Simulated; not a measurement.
# NiCl2, PBE: a self-consistent calculation at fixed positions

Program: an electronic-structure code (development build), plane waves with its own PAW datasets. The cell is a known structure type with other elements put in, at an estimated volume. It was generated, and needn't be a real material.

## Input

Lengths are in Å, energies in eV and positions fractional. Keys for the starting density, mixing and convergence are left out.

```yaml
crystal:
  lattice:
    - [3.512678, 0.0, 0.0]
    - [-1.756339, 3.04207, 0.0]
    - [-1.756339, 1.01402, 5.720662]
  atoms:
    - { symbol: Ni, position: [0.0, 0.0, 0.0] }
    - { symbol: Cl, position: [0.58913, 0.41087, 0.7674] }
    - { symbol: Cl, position: [0.41087, 0.58913, 0.2326] }
kpoints:
  mp_grid: { grid: [6, 6, 3], shift: [0.5, 0.5, 0.5] }
magnetization:
  spin_polarized: false
scf:
  occupations: { method: fermi_dirac }
  lower_state_search: "off"
hamiltonian:
  pseudopotentials: { kind: paw }
  xc: pbe
basis:
  ecutwfc: 420
```

## Result

- Free energy: -7999.8751 eV per cell, -2666.6250 eV per atom (its zero depends on the PAW datasets)
- Energy extrapolated to zero smearing: -7999.7695 eV per cell
- Valence electrons: 32
- k-points at the start of the run: 33
- Spin: not polarised

Electrons near each atom are the smooth valence density's integral over a sphere (radii in Å: Ni 1.38, Cl 1.28). The spheres may overlap, only waves up to 11 Å⁻¹ are summed, and the values aren't ionic charges.

| Atom | Electrons |
|---|---|
| Ni 1 | 17.38 |
| Cl 2 | 6.20 |
| Cl 3 | 6.20 |

Long-wave Fourier components of the smooth valence density, as its integral over the cell times exp(-iG·r), in electrons:

| h k l | d, Å | Re | Im |
|---|---|---|---|
| 0 0 1 | 5.721 | 17.6 | 0.00 |
| 0 1 0 | 2.995 | 7.65 | 0.00 |
| 1 0 0 | 2.995 | 7.65 | 0.00 |
| 1 -1 -1 | 2.995 | 7.65 | 0.00 |
| 0 1 1 | 2.867 | 16.0 | 0.00 |
| 1 0 -1 | 2.867 | 16.0 | 0.00 |
| 1 -1 0 | 2.867 | 16.0 | 0.00 |
| 0 0 2 | 2.860 | 6.94 | 0.00 |
| 0 1 -1 | 2.482 | 9.09 | 0.00 |
| 1 0 1 | 2.482 | 9.09 | 0.00 |
| 1 -1 -2 | 2.482 | 9.09 | 0.00 |
| 0 1 2 | 2.277 | 15.4 | 0.00 |
| 1 0 -2 | 2.277 | 15.4 | 0.00 |
| 1 -1 1 | 2.277 | 15.4 | 0.00 |

This state isn't known to be the ground state.
